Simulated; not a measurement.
# Cr4Si2O8, PBE: a self-consistent calculation at fixed positions

Program: an electronic-structure code (development build), plane waves with its own PAW datasets. The cell is strained, with displaced atoms. It was generated, and needn't be a real material.

## Input

Lengths are in Å, energies in eV and positions fractional. Keys for the starting density, mixing and convergence are left out.

```yaml
crystal:
  lattice:
    - [-2.822141, 0.018067, 4.755321]
    - [2.974842, 0.030958, 4.846084]
    - [2.911118, 5.655237, 0.073922]
  atoms:
    - { symbol: Cr, position: [0.456187, 0.508438, 0.242572] }
    - { symbol: Cr, position: [0.736893, 0.758243, 0.239906] }
    - { symbol: Cr, position: [0.480893, 0.509592, 0.738601] }
    - { symbol: Cr, position: [0.258506, 0.21099, 0.741001] }
    - { symbol: Si, position: [0.130213, 0.111405, 0.261735] }
    - { symbol: Si, position: [0.852383, 0.89882, 0.713775] }
    - { symbol: O, position: [0.319233, 0.144171, 0.101453] }
    - { symbol: O, position: [0.136031, 0.32436, 0.351564] }
    - { symbol: O, position: [0.214235, 0.78787, 0.424245] }
    - { symbol: O, position: [0.736335, 0.269879, 0.095152] }
    - { symbol: O, position: [0.674122, 0.841909, 0.919472] }
    - { symbol: O, position: [0.855465, 0.680962, 0.591897] }
    - { symbol: O, position: [0.745127, 0.239668, 0.561695] }
    - { symbol: O, position: [0.227077, 0.784934, 0.891974] }
kpoints:
  mp_grid: { grid: [4, 4, 3], shift: [0.5, 0.0, 0.5] }
magnetization:
  spin_polarized: false
scf:
  occupations: { method: fermi_dirac }
  lower_state_search: "off"
hamiltonian:
  pseudopotentials: { kind: paw }
  xc: pbe
basis:
  ecutwfc: 420
```

## Result

- Free energy: -19320.5084 eV per cell, -1380.0363 eV per atom (its zero depends on the PAW datasets)
- Energy extrapolated to zero smearing: -19320.2568 eV per cell
- Valence electrons: 112
- k-points at the start of the run: 24
- Spin: not polarised

Electrons near each atom are the smooth valence density's integral over a sphere (radii in Å: Cr 1.40, Si 1.40, O 0.95). The spheres may overlap, only waves up to 11 Å⁻¹ are summed, and the values aren't ionic charges.

| Atom | Electrons |
|---|---|
| Cr 1 | 13.43 |
| Cr 2 | 13.53 |
| Cr 3 | 13.45 |
| Cr 4 | 13.18 |
| Si 5 | 7.24 |
| Si 6 | 5.75 |
| O 7 | 5.79 |
| O 8 | 5.92 |
| O 9 | 5.83 |
| O 10 | 5.69 |
| O 11 | 5.73 |
| O 12 | 5.80 |
| O 13 | 5.79 |
| O 14 | 5.69 |

Long-wave Fourier components of the smooth valence density, as its integral over the cell times exp(-iG·r), in electrons:

| h k l | d, Å | Re | Im |
|---|---|---|---|
| 0 0 1 | 5.649 | -0.73 | -2.24 |
| 1 1 0 | 4.799 | 0.45 | -0.30 |
| 0 1 1 | 4.612 | 14.0 | 3.48 |
| 0 1 0 | 4.581 | -12.6 | 1.53 |
| 1 0 0 | 4.492 | -17.9 | -4.12 |
| 1 0 -1 | 4.487 | -18.7 | 1.12 |
| 1 1 1 | 3.675 | -5.23 | 0.31 |
| 1 1 -1 | 3.639 | -0.15 | -3.53 |
| 0 1 2 | 3.028 | 3.86 | 4.28 |
| 0 1 -1 | 3.002 | -0.20 | -2.07 |
| 1 0 1 | 2.986 | 0.63 | -0.49 |
| 1 0 -2 | 2.982 | 2.99 | 3.93 |
| 1 -1 -1 | 2.897 | -4.52 | 1.31 |
| 0 0 2 | 2.824 | -25.3 | -4.10 |

This state isn't known to be the ground state.
